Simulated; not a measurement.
# SeCs2Br6, a composed functional: a self-consistent calculation at fixed positions

Program: an electronic-structure code (development build), plane waves with its own PAW datasets. The cell is a known structure type with other elements put in, at an estimated volume. It was generated, and needn't be a real material.

## Input

Lengths are in Å, energies in eV and positions fractional. Keys for the starting density, mixing and convergence are left out.

```yaml
crystal:
  lattice:
    - [0.0, 5.413614, 5.413614]
    - [5.413614, 0.0, 5.413614]
    - [5.413614, 5.413614, 0.0]
  atoms:
    - { symbol: Se, position: [0.0, 0.0, 0.0] }
    - { symbol: Cs, position: [0.25, 0.25, 0.25] }
    - { symbol: Cs, position: [0.75, 0.75, 0.75] }
    - { symbol: Br, position: [0.76, 0.24, 0.24] }
    - { symbol: Br, position: [0.24, 0.76, 0.24] }
    - { symbol: Br, position: [0.24, 0.76, 0.76] }
    - { symbol: Br, position: [0.76, 0.24, 0.76] }
    - { symbol: Br, position: [0.24, 0.24, 0.76] }
    - { symbol: Br, position: [0.76, 0.76, 0.24] }
kpoints:
  mp_grid: { grid: [3, 3, 3], shift: [0.0, 0.0, 0.0] }
magnetization:
  spin_polarized: false
scf:
  occupations: { method: fermi_dirac, width: 0.0791 }
  lower_state_search: "off"
hamiltonian:
  pseudopotentials: { kind: paw }
  xc: { exchange: { rpbe: 0.65, rpw86: 0.35 }, correlation: lyp }
basis:
  ecutwfc: 420
```

## Result

- Free energy: -33671.8728 eV per cell, -3741.3192 eV per atom (its zero depends on the PAW datasets)
- Energy extrapolated to zero smearing: -33671.8728 eV per cell
- Valence electrons: 76
- k-points at the start of the run: 4
- Spin: not polarised

Electrons near each atom are the smooth valence density's integral over a sphere (radii in Å: Se 1.40, Cs 1.40, Br 1.40). The spheres may overlap, only waves up to 11 Å⁻¹ are summed, and the values aren't ionic charges.

| Atom | Electrons |
|---|---|
| Se 1 | 14.71 |
| Cs 2 | 6.66 |
| Cs 3 | 6.66 |
| Br 4 | 6.04 |
| Br 5 | 6.04 |
| Br 6 | 6.04 |
| Br 7 | 6.04 |
| Br 8 | 6.04 |
| Br 9 | 6.04 |

Long-wave Fourier components of the smooth valence density, as its integral over the cell times exp(-iG·r), in electrons:

| h k l | d, Å | Re | Im |
|---|---|---|---|
| 0 0 1 | 6.251 | 16.4 | 0.00 |
| 0 1 0 | 6.251 | 16.4 | 0.00 |
| 1 0 0 | 6.251 | 16.4 | 0.00 |
| 1 1 1 | 6.251 | 16.4 | 0.00 |
| 0 1 1 | 5.414 | 12.2 | 0.00 |
| 1 0 1 | 5.414 | 12.2 | 0.00 |
| 1 1 0 | 5.414 | 12.2 | 0.00 |
| 0 1 -1 | 3.828 | 12.8 | 0.00 |
| 1 0 -1 | 3.828 | 12.8 | 0.00 |
| 1 1 2 | 3.828 | 12.8 | 0.00 |
| 1 2 1 | 3.828 | 12.8 | 0.00 |
| 1 -1 0 | 3.828 | 12.8 | 0.00 |
| 2 1 1 | 3.828 | 12.8 | 0.00 |
| 0 1 2 | 3.264 | 10.8 | 0.00 |

This state isn't known to be the ground state.
